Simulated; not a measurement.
# LuNi, a composed functional: a self-consistent calculation at fixed positions

Program: an electronic-structure code (development build), plane waves with its own PAW datasets. The cell is a known structure type with other elements put in, then strained and with its atoms displaced. It was generated, and needn't be a real material.

## Input

Lengths are in Å, energies in eV and positions fractional. Keys for the starting density, mixing and convergence are left out.

```yaml
crystal:
  lattice:
    - [3.560954, -0.019148, -0.006499]
    - [-0.019148, 3.494115, 0.002422]
    - [-0.006499, 0.002422, 3.543594]
  atoms:
    - { symbol: Lu, position: [0.015674, 0.98304, 0.009374] }
    - { symbol: Ni, position: [0.489369, 0.473101, 0.494408] }
kpoints:
  mp_grid: { grid: [3, 3, 3], shift: [0, 0, 0] }
magnetization:
  spin_polarized: false
scf:
  occupations: { method: fermi_dirac }
hamiltonian:
  pseudopotentials: { kind: paw }
  xc: { exchange: pbesol, correlation: pbesol, exx: { coeff: 0.056 } }
basis:
  ecutwfc: 420
```

## Result

The hybrid ran on the mesh above. Its free energy and density were then corrected to a 5×5×5 mesh, by adding the change that a PBEsol run showed between the two meshes.

- Free energy: -20425.5075 eV per cell, -10212.7538 eV per atom (its zero depends on the PAW datasets)
- Valence electrons: 43
- k-points at the start of the run: 14
- Spin: not polarised

Electrons near each atom are the smooth valence density's integral over a sphere (radii in Å: Lu 1.40, Ni 1.38). The spheres may overlap, only waves up to 11 Å⁻¹ are summed, and the values aren't ionic charges.

| Atom | Electrons |
|---|---|
| Lu 1 | 22.77 |
| Ni 2 | 17.35 |

Long-wave Fourier components of the smooth valence density, as its integral over the cell times exp(-iG·r), in electrons:

| h k l | d, Å | Re | Im |
|---|---|---|---|
| 1 0 0 | 3.561 | 3.97 | -2.84 |
| 0 0 1 | 3.544 | 3.99 | -1.63 |
| 0 1 0 | 3.494 | 4.07 | -0.49 |
| 1 0 -1 | 2.516 | 27.6 | -0.21 |
| 1 -1 0 | 2.507 | 27.2 | -4.35 |
| 1 0 1 | 2.507 | 27.3 | -1.13 |
| 0 1 1 | 2.490 | 27.1 | 3.21 |
| 0 1 -1 | 2.486 | 27.1 | 4.13 |
| 1 1 0 | 2.481 | 27.0 | 2.99 |
| 1 -1 -1 | 2.050 | 2.26 | -0.43 |
| 1 -1 1 | 2.043 | 1.86 | -2.65 |
| 1 1 -1 | 2.034 | 2.44 | -1.25 |
| 1 1 1 | 2.031 | 2.62 | -3.47 |
| 2 0 0 | 1.780 | 20.2 | -0.88 |

This state isn't known to be the ground state.
